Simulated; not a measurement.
# As2Zr2, a composed functional: a self-consistent calculation at fixed positions

Program: an electronic-structure code (development build), plane waves with its own PAW datasets. The cell is a known structure type with other elements put in, at an estimated volume. It was generated, and needn't be a real material.

## Input

Lengths are in Å, energies in eV and positions fractional. Keys for the starting density, mixing and convergence are left out.

```yaml
crystal:
  lattice:
    - [1.647368, 2.853319, 0.0]
    - [-1.647368, 2.853319, 0.0]
    - [0.0, -1.902213, 8.586287]
  atoms:
    - { symbol: As, position: [0.3708, 0.3708, 0.1124] }
    - { symbol: As, position: [0.6292, 0.6292, 0.8876] }
    - { symbol: Zr, position: [0.1276, 0.1276, 0.3828] }
    - { symbol: Zr, position: [0.8724, 0.8724, 0.6172] }
kpoints:
  mp_grid: { grid: [4, 4, 1], shift: [0, 0, 0] }
magnetization:
  spin_polarized: false
scf:
  occupations: { method: gaussian, width: 0.0341 }
hamiltonian:
  pseudopotentials: { kind: paw }
  xc: { preset: r2scan0, exx: 0.349 }
basis:
  ecutwfc: 500
```

## Result

The hybrid ran on the mesh above. Its free energy and density were then corrected to a 6×6×2 mesh, by adding the change that an r2SCAN run showed between the two meshes.

- Free energy: -18114.2873 eV per cell, -4528.5718 eV per atom (its zero depends on the PAW datasets)
- Valence electrons: 54
- k-points at the start of the run: 7
- Spin: not polarised

Electrons near each atom are the smooth valence density's integral over a sphere (radii in Å: As 1.40, Zr 1.40). The spheres may overlap, only waves up to 11 Å⁻¹ are summed, and the values aren't ionic charges.

| Atom | Electrons |
|---|---|
| As 1 | 13.94 |
| As 2 | 13.94 |
| Zr 3 | 10.14 |
| Zr 4 | 10.14 |

Long-wave Fourier components of the smooth valence density, as its integral over the cell times exp(-iG·r), in electrons:

| h k l | d, Å | Re | Im |
|---|---|---|---|
| 0 0 1 | 8.586 | 5.40 | 0.00 |
| 0 0 2 | 4.293 | 5.56 | 0.00 |
| 0 0 3 | 2.862 | -3.68 | 0.00 |
| 1 0 0 | 2.836 | -5.67 | 0.00 |
| 0 1 0 | 2.836 | -5.67 | 0.00 |
| 1 1 -1 | 2.836 | -5.62 | 0.00 |
| 0 1 -1 | 2.786 | -1.42 | 0.00 |
| 1 0 -1 | 2.786 | -1.42 | 0.00 |
| 1 1 0 | 2.786 | -1.41 | 0.00 |
| 1 0 1 | 2.609 | -27.6 | 0.00 |
| 0 1 1 | 2.609 | -27.6 | 0.00 |
| 1 1 -2 | 2.609 | -27.6 | 0.00 |
| 0 1 -2 | 2.496 | 4.75 | 0.00 |
| 1 0 -2 | 2.496 | 4.75 | 0.00 |

This state isn't known to be the ground state.
